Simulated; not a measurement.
# B2Ru3La, r2SCAN: a self-consistent calculation at fixed positions

Program: an electronic-structure code (development build), plane waves with its own PAW datasets. The cell is a slab in vacuum. It was generated, and needn't be a real material.

## Input

Lengths are in Å, energies in eV and positions fractional. Keys for the starting density, mixing and convergence are left out.

```yaml
crystal:
  lattice:
    - [5.482332, 0.0, 0.0]
    - [2.809413, 4.897975, 0.0]
    - [0.0, 0.0, 18.55791626]
  atoms:
    - { symbol: B, position: [0.341182, 0.327558, 0.46010674] }
    - { symbol: B, position: [0.669285, 0.664285, 0.45802556] }
    - { symbol: Ru, position: [0.519868, 0.494307, 0.54007009] }
    - { symbol: Ru, position: [0.513795, 0.999104, 0.53817469] }
    - { symbol: Ru, position: [0.011795, 0.487515, 0.54197444] }
    - { symbol: La, position: [0.006038, 0.998461, 0.45957943] }
kpoints:
  mp_grid: { grid: [4, 4, 1], shift: [0.5, 0.0, 0.0] }
magnetization:
  spin_polarized: false
scf:
  occupations: { method: fermi_dirac }
  lower_state_search: "off"
hamiltonian:
  pseudopotentials: { kind: paw }
  xc: r2scan
efield:
  axis: 3
  dipole_correction: true
basis:
  ecutwfc: 500
```

## Result

- Free energy: -24243.6293 eV per cell, -4040.6049 eV per atom (its zero depends on the PAW datasets)
- Energy extrapolated to zero smearing: -24243.4481 eV per cell
- Valence electrons: 65
- k-points at the start of the run: 8
- Spin: not polarised

Electrons near each atom are the smooth valence density's integral over a sphere (radii in Å: B 1.15, Ru 1.40, La 1.40). The spheres may overlap, only waves up to 11 Å⁻¹ are summed, and the values aren't ionic charges.

| Atom | Electrons |
|---|---|
| B 1 | 2.59 |
| B 2 | 2.56 |
| Ru 3 | 15.13 |
| Ru 4 | 15.13 |
| Ru 5 | 15.10 |
| La 6 | 8.14 |

Long-wave Fourier components of the smooth valence density, as the integral over the cell of the density times exp(-iG·r), in electrons:

| h k l | d, Å | Re | Im |
|---|---|---|---|
| 0 0 1 | 18.558 | -61.8 | 7.68 |
| 0 0 2 | 9.279 | 53.0 | -14.5 |
| 0 0 3 | 6.186 | -40.6 | 19.6 |
| 0 1 0 | 4.898 | -8.17 | -1.40 |
| 1 1 0 | 4.812 | -8.25 | -0.35 |
| 1 0 0 | 4.756 | -8.19 | 1.59 |
| 0 1 1 | 4.736 | 8.15 | -3.17 |
| 0 1 -1 | 4.736 | 7.37 | 5.85 |
| 1 1 1 | 4.658 | 7.89 | -3.86 |
| 1 1 -1 | 4.658 | 7.94 | 4.49 |
| 0 0 4 | 4.639 | 26.7 | -22.8 |
| 1 0 1 | 4.607 | 7.53 | -5.32 |
| 1 0 -1 | 4.607 | 8.35 | 2.28 |
| 0 1 2 | 4.332 | -7.35 | 7.16 |

This state isn't known to be the ground state.
